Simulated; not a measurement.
# OsTe, PBE: a self-consistent calculation at fixed positions

Program: an electronic-structure code (development build), plane waves with its own PAW datasets. The cell is a known structure type with other elements put in, at an estimated volume. It was generated, and needn't be a real material.

## Input

Lengths are in Å, energies in eV and positions fractional. Keys for the starting density, mixing and convergence are left out.

```yaml
crystal:
  lattice:
    - [0.0, 3.041104, 3.041104]
    - [3.041104, 0.0, 3.041104]
    - [3.041104, 3.041104, 0.0]
  atoms:
    - { symbol: Os, position: [0.0, 0.0, 0.0] }
    - { symbol: Te, position: [0.5, 0.5, 0.5] }
kpoints:
  mp_grid: { grid: [5, 5, 5], shift: [0.0, 0.0, 0.0] }
magnetization:
  spin_polarized: false
scf:
  occupations: { method: fermi_dirac }
  lower_state_search: "off"
hamiltonian:
  pseudopotentials: { kind: paw }
  xc: pbe
basis:
  ecutwfc: 420
```

## Result

- Free energy: -18360.9959 eV per cell, -9180.4980 eV per atom (its zero depends on the PAW datasets)
- Energy extrapolated to zero smearing: -18360.9132 eV per cell
- Valence electrons: 32
- k-points at the start of the run: 10
- Spin: not polarised

Electrons near each atom are the smooth valence density's integral over a sphere (radii in Å: Os 1.40, Te 1.40). The spheres may overlap, only waves up to 11 Å⁻¹ are summed, and the values aren't ionic charges.

| Atom | Electrons |
|---|---|
| Os 1 | 14.33 |
| Te 2 | 13.89 |

Long-wave Fourier components of the smooth valence density, as its integral over the cell times exp(-iG·r), in electrons:

| h k l | d, Å | Re | Im |
|---|---|---|---|
| 0 0 1 | 3.512 | -0.09 | 0.00 |
| 0 1 0 | 3.512 | -0.09 | 0.00 |
| 1 0 0 | 3.512 | -0.09 | 0.00 |
| 1 1 1 | 3.512 | -0.09 | 0.00 |
| 0 1 1 | 3.041 | 18.5 | 0.00 |
| 1 0 1 | 3.041 | 18.5 | 0.00 |
| 1 1 0 | 3.041 | 18.5 | 0.00 |
| 0 1 -1 | 2.150 | 12.4 | 0.00 |
| 1 0 -1 | 2.150 | 12.4 | 0.00 |
| 1 1 2 | 2.150 | 12.4 | 0.00 |
| 1 -1 0 | 2.150 | 12.4 | 0.00 |
| 1 2 1 | 2.150 | 12.4 | 0.00 |
| 2 1 1 | 2.150 | 12.4 | 0.00 |
| 1 1 -1 | 1.834 | -0.98 | 0.00 |

This state isn't known to be the ground state.
